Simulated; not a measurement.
# Ba2Ge2Hf2, RPBE: a self-consistent calculation at fixed positions

Program: an electronic-structure code (development build), plane waves with its own PAW datasets. The cell is a known structure type with other elements put in, at an estimated volume, with no exact symmetry. It was generated, and needn't be a real material.

## Input

Lengths are in Å, energies in eV and positions fractional. Keys for the starting density, mixing and convergence are left out.

```yaml
crystal:
  lattice:
    - [4.88208542, 0.05813597, 0.02013242]
    - [-2.39069498, 3.96865043, -0.14728849]
    - [0.04026484, -0.31690098, 8.76575328]
  atoms:
    - { symbol: Ba, position: [0.986046, 0.998734, 0.998894] }
    - { symbol: Ba, position: [0.998372, 0.998, 0.494408] }
    - { symbol: Ge, position: [0.358598, 0.678669, 0.757558] }
    - { symbol: Ge, position: [0.64057, 0.320983, 0.249391] }
    - { symbol: Hf, position: [0.336881, 0.655836, 0.255597] }
    - { symbol: Hf, position: [0.644391, 0.327158, 0.752201] }
kpoints:
  mp_grid: { grid: [4, 5, 2], shift: [0.0, 0.0, 0.0] }
magnetization:
  spin_polarized: false
scf:
  occupations: { method: fermi_dirac }
  lower_state_search: "off"
hamiltonian:
  pseudopotentials: { kind: paw }
  xc: rpbe
basis:
  ecutwfc: 420
```

## Result

- Free energy: -51986.3096 eV per cell, -8664.3849 eV per atom (its zero depends on the PAW datasets)
- Energy extrapolated to zero smearing: -51986.1942 eV per cell
- Valence electrons: 100
- k-points at the start of the run: 22
- Spin: not polarised

Electrons near each atom are the smooth valence density's integral over a sphere (radii in Å: Ba 1.40, Ge 1.40, Hf 1.40). The spheres may overlap, only waves up to 11 Å⁻¹ are summed, and the values aren't ionic charges.

| Atom | Electrons |
|---|---|
| Ba 1 | 7.46 |
| Ba 2 | 7.47 |
| Ge 3 | 13.10 |
| Ge 4 | 13.08 |
| Hf 5 | 23.94 |
| Hf 6 | 23.95 |

Long-wave Fourier components of the smooth valence density, as its integral over the cell times exp(-iG·r), in electrons:

| h k l | d, Å | Re | Im |
|---|---|---|---|
| 0 0 1 | 8.749 | 0.17 | -0.25 |
| 0 0 2 | 4.375 | -53.6 | 3.56 |
| 1 0 0 | 4.211 | -27.0 | -0.89 |
| 1 -1 0 | 4.118 | -15.8 | 0.32 |
| 0 1 0 | 3.989 | -19.9 | -1.01 |
| 1 0 -1 | 3.837 | 15.3 | 2.85 |
| 1 -1 1 | 3.792 | 16.0 | -0.02 |
| 1 0 1 | 3.752 | -15.5 | -1.19 |
| 0 1 -1 | 3.731 | -13.9 | -2.06 |
| 1 -1 -1 | 3.663 | -15.8 | -0.09 |
| 0 1 1 | 3.537 | 13.6 | 1.22 |
| 1 0 -2 | 3.078 | 38.1 | 2.69 |
| 1 -1 2 | 3.068 | 28.4 | -0.36 |
| 0 1 -2 | 3.057 | 34.9 | 2.11 |

This state isn't known to be the ground state.
